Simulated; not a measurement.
# C2Hf2, PBE: a self-consistent calculation at fixed positions

Program: an electronic-structure code (development build), plane waves with its own PAW datasets. The cell is strained, with displaced atoms. It was generated, and needn't be a real material.

## Input

Lengths are in Å, energies in eV and positions fractional. Keys for the starting density, mixing and convergence are left out.

```yaml
crystal:
  lattice:
    - [-4.531555, 2.31643, 2.238184]
    - [2.318366, 0.009713, 2.333648]
    - [2.278539, 2.292413, 0.04954]
  atoms:
    - { symbol: C, position: [0.986703, 0.97981, 0.002433] }
    - { symbol: C, position: [0.488157, 0.504611, 0.483521] }
    - { symbol: Hf, position: [0.258391, 0.735114, 0.75289] }
    - { symbol: Hf, position: [0.74458, 0.207648, 0.272022] }
kpoints:
  mp_grid: { grid: [4, 6, 7], shift: [0.0, 0.5, 0.5] }
magnetization:
  spin_polarized: false
scf:
  occupations: { method: methfessel_paxton, width: 0.0381 }
  lower_state_search: "off"
hamiltonian:
  pseudopotentials: { kind: paw }
  xc: pbe
basis:
  ecutwfc: 420
```

## Result

- Free energy: -31947.9912 eV per cell, -7986.9978 eV per atom (its zero depends on the PAW datasets)
- Energy extrapolated to zero smearing: -31947.9911 eV per cell
- Valence electrons: 60
- k-points at the start of the run: 84
- Spin: not polarised

Electrons near each atom are the smooth valence density's integral over a sphere (radii in Å: C 1.06, Hf 1.40). The spheres may overlap, only waves up to 11 Å⁻¹ are summed, and the values aren't ionic charges.

| Atom | Electrons |
|---|---|
| C 1 | 3.92 |
| C 2 | 4.02 |
| Hf 3 | 24.40 |
| Hf 4 | 24.41 |

Long-wave Fourier components of the smooth valence density, as its integral over the cell times exp(-iG·r), in electrons:

| h k l | d, Å | Re | Im |
|---|---|---|---|
| 1 0 0 | 5.262 | -1.94 | 0.05 |
| 0 1 0 | 2.784 | 2.78 | 0.87 |
| 1 -1 -1 | 2.779 | 0.55 | -0.13 |
| 0 0 1 | 2.748 | -1.98 | -0.12 |
| 0 1 1 | 2.682 | -27.7 | -2.86 |
| 1 -1 0 | 2.667 | -27.2 | 6.17 |
| 2 0 0 | 2.631 | -27.4 | 1.27 |
| 1 0 -1 | 2.605 | -27.1 | -2.02 |
| 1 1 0 | 2.296 | 30.8 | 5.15 |
| 1 0 1 | 2.296 | 31.3 | -2.01 |
| 2 -1 -1 | 2.281 | 31.0 | -3.09 |
| 1 1 1 | 2.128 | 1.77 | 0.23 |
| 2 -1 0 | 2.111 | 0.01 | -0.21 |
| 2 0 -1 | 2.065 | 3.65 | 0.41 |

This state isn't known to be the ground state.
